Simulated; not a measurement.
# Ni2F4, PBE +U: a self-consistent calculation at fixed positions

Program: an electronic-structure code (development build), plane waves with its own PAW datasets. The cell is a known structure type with other elements put in, then strained and with its atoms displaced. It was generated, and needn't be a real material.

## Input

Lengths are in Å, energies in eV and positions fractional. Keys for the starting density, mixing and convergence are left out.

```yaml
crystal:
  lattice:
    - [4.566372, 0.024433, -0.014681]
    - [0.024433, 4.540354, -0.001435]
    - [-0.010153, -0.000992, 3.151902]
  atoms:
    - { symbol: Ni, position: [0.000423, 0.001182, 0.968193], spin: 2.0 }
    - { symbol: Ni, position: [0.530843, 0.488697, 0.527664], spin: -2.0 }
    - { symbol: F, position: [0.282774, 0.29705, 0.024845] }
    - { symbol: F, position: [0.148453, 0.788445, 0.416478] }
    - { symbol: F, position: [0.655828, 0.692656, 0.058943] }
    - { symbol: F, position: [0.814943, 0.189378, 0.431605] }
kpoints:
  mp_grid: { grid: [4, 4, 6], shift: [0.5, 0.5, 0.0] }
magnetization:
  spin_polarized: true
scf:
  occupations: { method: fermi_dirac, width: 0.0118 }
hamiltonian:
  pseudopotentials: { kind: paw }
  xc: pbe
  hubbard:
    projectors: all-electron-ortho-atomic
    sites: [{ species: Ni, l: d, u_eff: 5.25 }]
basis:
  ecutwfc: 420
```

## Result

- Free energy: -14909.5881 eV per cell, -2484.9314 eV per atom (its zero depends on the PAW datasets)
- Energy extrapolated to zero smearing: -14909.5881 eV per cell
- Valence electrons: 64
- k-points at the start of the run: 48
- Spin: collinear
- Total spin moment of the cell: about 0.0 μB

Electrons near each atom are the smooth valence density's integral over a sphere (radii in Å: Ni 1.38, F 0.96). The spheres may overlap, only waves up to 11 Å⁻¹ are summed, and the values aren't ionic charges. The spin moments are the program's own, from other spheres that don't overlap.

| Atom | Electrons | Spin moment, μB |
|---|---|---|
| Ni 1 | 17.97 | 1.67 |
| Ni 2 | 17.67 | -1.68 |
| F 3 | 6.75 | -0.01 |
| F 4 | 6.77 | 0.04 |
| F 5 | 6.78 | -0.04 |
| F 6 | 6.79 | 0.02 |

Long-wave Fourier components of the smooth valence density, as its integral over the cell times exp(-iG·r), in electrons:

| h k l | d, Å | Re | Im |
|---|---|---|---|
| 1 0 0 | 4.566 | 1.78 | 2.66 |
| 0 1 0 | 4.540 | -0.16 | -1.06 |
| 1 1 0 | 3.237 | 30.1 | -1.69 |
| 1 -1 0 | 3.202 | 30.5 | -2.11 |
| 0 0 1 | 3.152 | 0.77 | -3.02 |
| 1 0 -1 | 2.602 | 16.0 | -3.29 |
| 0 1 -1 | 2.590 | 17.0 | 0.62 |
| 0 1 1 | 2.588 | 20.3 | 0.24 |
| 1 0 1 | 2.586 | 16.4 | -4.87 |
| 2 0 0 | 2.283 | 12.0 | -7.88 |
| 0 2 0 | 2.270 | 8.53 | -0.03 |
| 1 1 -1 | 2.264 | -14.1 | -3.28 |
| 1 1 1 | 2.253 | -13.9 | 0.45 |
| 1 -1 -1 | 2.251 | 13.6 | -0.21 |

This state isn't known to be the ground state.
